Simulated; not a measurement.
# CSiH6, a composed functional: a self-consistent calculation at fixed positions

Program: an electronic-structure code (development build), plane waves with its own PAW datasets. The system is an isolated atom, molecule or cluster in a periodic box.

## Input

Lengths are in Å, energies in eV and positions fractional. Keys for the starting density, mixing and convergence are left out.

```yaml
crystal:
  lattice:
    - [14.529893, 0.0, 0.0]
    - [0.0, 14.823533, 0.0]
    - [0.0, 0.0, 14.530552]
  atoms:
    - { symbol: C, position: [0.537314123, 0.456055082, 0.467635425] }
    - { symbol: Si, position: [0.466386211, 0.542130446, 0.52824666] }
    - { symbol: H, position: [0.604010774, 0.450940613, 0.494767019] }
    - { symbol: H, position: [0.505788019, 0.388145056, 0.476714633] }
    - { symbol: H, position: [0.538534935, 0.469464379, 0.395971279] }
    - { symbol: H, position: [0.395989226, 0.574583692, 0.463659938] }
    - { symbol: H, position: [0.421337875, 0.496738572, 0.604028721] }
    - { symbol: H, position: [0.518632367, 0.611854944, 0.557066046] }
kpoints:
  mp_grid: { grid: [1, 1, 1], shift: [0.0, 0.0, 0.0] }
magnetization:
  spin_polarized: false
scf:
  occupations: { method: gaussian, width: 0.1672 }
  lower_state_search: "off"
hamiltonian:
  pseudopotentials: { kind: paw }
  xc: { exchange: r2scan, correlation: pbesol }
basis:
  ecutwfc: 500
```

## Result

- Free energy: -991.7520 eV per cell, -123.9690 eV per atom (its zero depends on the PAW datasets)
- Energy extrapolated to zero smearing: -991.7520 eV per cell
- Valence electrons: 14
- k-points at the start of the run: 1
- Spin: not polarised

Electrons near each atom are the smooth valence density's integral over a sphere (radii in Å: C 1.06, Si 1.40, H 0.66). The spheres may overlap, only waves up to 11 Å⁻¹ are summed, and the values aren't ionic charges.

| Atom | Electrons |
|---|---|
| C 1 | 4.61 |
| Si 2 | 4.37 |
| H 3 | 0.93 |
| H 4 | 0.85 |
| H 5 | 0.91 |
| H 6 | 0.75 |
| H 7 | 0.76 |
| H 8 | 0.83 |

Long-wave Fourier components of the smooth valence density, as its integral over the cell times exp(-iG·r), in electrons:

| h k l | d, Å | Re | Im |
|---|---|---|---|
| 0 1 0 | 14.823 | -12.7 | -0.11 |
| 0 0 1 | 14.531 | -13.0 | -0.16 |
| 1 0 0 | 14.530 | -12.8 | 0.00 |
| 0 1 1 | 10.377 | 11.0 | 0.31 |
| 0 1 -1 | 10.377 | 12.4 | -0.05 |
| 1 1 0 | 10.376 | 12.5 | 0.16 |
| 1 -1 0 | 10.376 | 10.8 | -0.17 |
| 1 0 1 | 10.274 | 12.5 | 0.09 |
| 1 0 -1 | 10.274 | 11.3 | -0.24 |
| 1 1 1 | 8.444 | -11.5 | -0.45 |
| 1 1 -1 | 8.444 | -11.7 | 0.25 |
| 1 -1 1 | 8.444 | -11.2 | 0.23 |
| 1 -1 -1 | 8.444 | -8.63 | 0.29 |
| 0 2 0 | 7.412 | 9.36 | 0.43 |

This state isn't known to be the ground state.
